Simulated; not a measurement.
# FeCo, a composed functional: a self-consistent calculation at fixed positions

Program: an electronic-structure code (development build), plane waves with its own PAW datasets. The cell is a known structure type with other elements put in, at an estimated volume. It was generated, and needn't be a real material.

## Input

Lengths are in Å, energies in eV and positions fractional. Keys for the starting density, mixing and convergence are left out.

```yaml
crystal:
  lattice:
    - [2.82303, 0.0, 0.0]
    - [0.0, 2.82303, 0.0]
    - [0.0, 0.0, 2.82303]
  atoms:
    - { symbol: Fe, position: [0.5, 0.5, 0.5], spin: 4.0 }
    - { symbol: Co, position: [0.0, 0.0, 0.0], spin: 3.0 }
kpoints:
  mp_grid: { grid: [4, 4, 4], shift: [0, 0, 0] }
magnetization:
  spin_polarized: true
scf:
  occupations: { method: gaussian, width: 0.162 }
hamiltonian:
  pseudopotentials: { kind: paw }
  xc:
    exchange: pbe
    correlation: pbe
    exx: { coeff: 0.141, omega: 0.21 }
basis:
  ecutwfc: 420
```

## Result

The hybrid ran on the mesh above. Its free energy and density were then corrected to a 6×6×6 mesh, by adding the change that a PBE run showed between the two meshes.

- Free energy: -9605.1004 eV per cell, -4802.5502 eV per atom (its zero depends on the PAW datasets)
- Valence electrons: 33
- k-points at the start of the run: 10
- Spin: collinear
- Total spin moment of the cell: about 4.4 μB

Electrons near each atom are the smooth valence density's integral over a sphere (radii in Å: Fe 1.40, Co 1.39). The spheres may overlap, only waves up to 11 Å⁻¹ are summed, and the values aren't ionic charges. The spin moments are the program's own, from other spheres that don't overlap.

| Atom | Electrons | Spin moment, μB |
|---|---|---|
| Fe 1 | 15.94 | 3.18 |
| Co 2 | 16.98 | 1.94 |

Long-wave Fourier components of the smooth valence density, as its integral over the cell times exp(-iG·r), in electrons:

| h k l | d, Å | Re | Im |
|---|---|---|---|
| 0 0 1 | 2.823 | 1.21 | 0.00 |
| 0 1 0 | 2.823 | 1.21 | 0.00 |
| 1 0 0 | 2.823 | 1.21 | 0.00 |
| 0 1 1 | 1.996 | 17.8 | 0.00 |
| 0 1 -1 | 1.996 | 17.8 | 0.00 |
| 1 0 1 | 1.996 | 17.8 | 0.00 |
| 1 0 -1 | 1.996 | 17.8 | 0.00 |
| 1 1 0 | 1.996 | 17.8 | 0.00 |
| 1 -1 0 | 1.996 | 17.8 | 0.00 |
| 1 1 1 | 1.630 | 1.16 | 0.00 |
| 1 1 -1 | 1.630 | 1.16 | 0.00 |
| 1 -1 1 | 1.630 | 1.16 | 0.00 |
| 1 -1 -1 | 1.630 | 1.16 | 0.00 |
| 0 0 2 | 1.411 | 11.9 | 0.00 |

This state isn't known to be the ground state.
